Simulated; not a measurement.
# TiCs2Cl6, a composed functional +U: a self-consistent calculation at fixed positions

Program: an electronic-structure code (development build), plane waves with its own PAW datasets. The cell matches entry 1010194 of the Crystallography Open Database, at 1.003 times its volume per atom.

## Input

Lengths are in Å, energies in eV and positions fractional. Keys for the starting density, mixing and convergence are left out.

```yaml
crystal:
  lattice:
    - [0.0, 5.11421943, 5.11421943]
    - [5.11421943, 0.0, 5.11421943]
    - [5.11421943, 5.11421943, 0.0]
  atoms:
    - { symbol: Ti, position: [0.0, 0.0, 0.0], spin: 1.0 }
    - { symbol: Cs, position: [0.25, 0.25, 0.25] }
    - { symbol: Cs, position: [0.75, 0.75, 0.75] }
    - { symbol: Cl, position: [0.77, 0.23, 0.23] }
    - { symbol: Cl, position: [0.23, 0.77, 0.23] }
    - { symbol: Cl, position: [0.23, 0.77, 0.77] }
    - { symbol: Cl, position: [0.77, 0.23, 0.77] }
    - { symbol: Cl, position: [0.23, 0.23, 0.77] }
    - { symbol: Cl, position: [0.77, 0.77, 0.23] }
kpoints:
  mp_grid: { grid: [3, 3, 3], shift: [0.0, 0.0, 0.0] }
magnetization:
  spin_polarized: true
scf:
  occupations: { method: tetrahedron }
  lower_state_search: "off"
hamiltonian:
  pseudopotentials: { kind: paw }
  xc:
    exchange: { pbe: { weight: 1.0, kappa: 1.245, mu: 0.1921 } }
    correlation: { pbe: 1.0 }
  hubbard:
    projectors: all-electron-ortho-atomic
    sites: [{ species: Ti, l: d, u: 7.61, j: 0.82 }]
basis:
  ecutwfc: 420
```

## Result

- Free energy: -20258.3021 eV per cell, -2250.9225 eV per atom (its zero depends on the PAW datasets)
- Valence electrons: 72
- k-points at the start of the run: 4
- Spin: collinear, with every site's spin moment under 0.01 μB

Electrons near each atom are the smooth valence density's integral over a sphere (radii in Å: Ti 1.40, Cs 1.40, Cl 1.28). The spheres may overlap, only waves up to 11 Å⁻¹ are summed, and the values aren't ionic charges.

| Atom | Electrons |
|---|---|
| Ti 1 | 10.90 |
| Cs 2 | 6.70 |
| Cs 3 | 6.70 |
| Cl 4 | 6.26 |
| Cl 5 | 6.26 |
| Cl 6 | 6.26 |
| Cl 7 | 6.26 |
| Cl 8 | 6.26 |
| Cl 9 | 6.26 |

Eigenvalues of the Hubbard occupation matrices (spin up; spin down):

- Ti 1 3d: 0.11 0.11 0.11 0.38 0.38; 0.11 0.11 0.11 0.38 0.38

Long-wave Fourier components of the smooth valence density, as its integral over the cell times exp(-iG·r), in electrons:

| h k l | d, Å | Re | Im |
|---|---|---|---|
| 0 1 0 | 5.905 | 14.5 | 0.00 |
| 1 0 0 | 5.905 | 14.5 | 0.00 |
| 1 1 1 | 5.905 | 14.5 | 0.00 |
| 0 0 1 | 5.905 | 14.5 | 0.00 |
| 0 1 1 | 5.114 | 9.20 | 0.00 |
| 1 0 1 | 5.114 | 9.20 | 0.00 |
| 1 1 0 | 5.114 | 9.20 | 0.00 |
| 1 -1 0 | 3.616 | 7.92 | 0.00 |
| 1 2 1 | 3.616 | 7.92 | 0.00 |
| 2 1 1 | 3.616 | 7.92 | 0.00 |
| 0 1 -1 | 3.616 | 7.92 | 0.00 |
| 1 0 -1 | 3.616 | 7.92 | 0.00 |
| 1 1 2 | 3.616 | 7.92 | 0.00 |
| 0 2 1 | 3.084 | 6.27 | 0.00 |

This state isn't known to be the ground state.
